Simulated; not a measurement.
# Bi2O10Al2Ba2Cu4, PBE +U: a self-consistent calculation at fixed positions

Program: an electronic-structure code (development build), plane waves with its own PAW datasets. The cell is a stack of two films. It was generated, and needn't be a real material.

## Input

Lengths are in Å, energies in eV and positions fractional. Keys for the starting density, mixing and convergence are left out.

```yaml
crystal:
  lattice:
    - [5.368828, -0.099387, 0.032496]
    - [0.099939, -5.465612, 0.145751]
    - [0.057808, -0.257844, 9.989588]
  atoms:
    - { symbol: Bi, position: [0.563152, 0.166945, 0.114003] }
    - { symbol: Bi, position: [0.123073, 0.68252, 0.140187] }
    - { symbol: O, position: [0.878659, 0.898388, 0.271686] }
    - { symbol: O, position: [0.120985, 0.061169, 0.079824] }
    - { symbol: O, position: [0.339103, 0.888817, 0.256681] }
    - { symbol: O, position: [0.565783, 0.617454, 0.080329] }
    - { symbol: O, position: [0.376769, 0.333105, 0.290953] }
    - { symbol: O, position: [0.869668, 0.388854, 0.271902] }
    - { symbol: Al, position: [0.584025, 0.611688, 0.290634] }
    - { symbol: Al, position: [0.153716, 0.142296, 0.284244] }
    - { symbol: Ba, position: [0.841131, 0.658607, 0.791171] }
    - { symbol: Ba, position: [0.327452, 0.650856, 0.50806] }
    - { symbol: Cu, position: [0.349546, 0.447998, 0.905227], spin: 1.0 }
    - { symbol: Cu, position: [0.585682, 0.225151, 0.633788], spin: 1.0 }
    - { symbol: Cu, position: [0.32492, 0.922895, 0.891368], spin: 1.0 }
    - { symbol: Cu, position: [0.073189, 0.156132, 0.646713], spin: 1.0 }
    - { symbol: O, position: [0.838511, 0.190244, 0.747001] }
    - { symbol: O, position: [0.844864, 0.692014, 0.485664] }
    - { symbol: O, position: [0.302008, 0.175619, 0.477564] }
    - { symbol: O, position: [0.329311, 0.689719, 0.768475] }
kpoints:
  mp_grid: { grid: [4, 4, 2], shift: [0.0, 0.0, 0.0] }
magnetization:
  spin_polarized: true
scf:
  occupations: { method: cold, width: 0.2348 }
hamiltonian:
  pseudopotentials: { kind: paw }
  xc: pbe
  hubbard:
    sites: [{ species: Cu, l: d, u_eff: 2.93 }]
    projectors: all-electron-ortho-atomic
basis:
  ecutwfc: 420
```

## Result

- Free energy: -69935.4284 eV per cell, -3496.7714 eV per atom (its zero depends on the PAW datasets)
- Energy extrapolated to zero smearing: -69935.4285 eV per cell
- Valence electrons: 192
- k-points at the start of the run: 20
- Spin: collinear
- Total spin moment of the cell: about 0.4 μB

Electrons near each atom are the smooth valence density's integral over a sphere (radii in Å: Bi 1.40, O 0.95, Al 1.40, Ba 1.40, Cu 1.40). The spheres may overlap, only waves up to 11 Å⁻¹ are summed, and the values aren't ionic charges. The spin moments are the program's own, from other spheres that don't overlap.

| Atom | Electrons | Spin moment, μB |
|---|---|---|
| Bi 1 | 12.68 | -0.01 |
| Bi 2 | 13.00 | 0.00 |
| O 3 | 5.61 | 0.09 |
| O 4 | 5.63 | 0.00 |
| O 5 | 5.92 | 0.00 |
| O 6 | 5.58 | -0.01 |
| O 7 | 5.87 | 0.00 |
| O 8 | 5.67 | -0.01 |
| Al 9 | 2.79 | 0.00 |
| Al 10 | 4.42 | 0.00 |
| Ba 11 | 7.43 | 0.00 |
| Ba 12 | 7.48 | 0.00 |
| Cu 13 | 18.72 | 0.00 |
| Cu 14 | 18.79 | 0.01 |
| Cu 15 | 18.75 | 0.00 |
| Cu 16 | 19.50 | 0.01 |
| O 17 | 5.84 | 0.00 |
| O 18 | 5.43 | 0.31 |
| O 19 | 5.59 | 0.00 |
| O 20 | 5.69 | -0.01 |

Long-wave Fourier components of the smooth valence density, as its integral over the cell times exp(-iG·r), in electrons:

| h k l | d, Å | Re | Im |
|---|---|---|---|
| 0 0 1 | 9.979 | 13.4 | 16.2 |
| 0 1 0 | 5.457 | 7.49 | -17.0 |
| 1 0 0 | 5.366 | -18.1 | -35.7 |
| 0 0 2 | 4.989 | -14.0 | -18.9 |
| 0 1 1 | 4.897 | 12.6 | 23.8 |
| 1 0 1 | 4.747 | -7.99 | -25.8 |
| 1 0 -1 | 4.706 | -21.9 | -15.1 |
| 0 1 -1 | 4.686 | -21.3 | 15.3 |
| 1 1 0 | 3.898 | 19.3 | 5.44 |
| 0 1 2 | 3.782 | -34.9 | -10.1 |
| 1 -1 0 | 3.759 | -1.64 | -16.4 |
| 1 1 1 | 3.687 | 19.4 | 14.5 |
| 1 0 2 | 3.673 | 7.88 | -25.2 |
| 1 0 -2 | 3.635 | -36.7 | -0.68 |

This state isn't known to be the ground state.
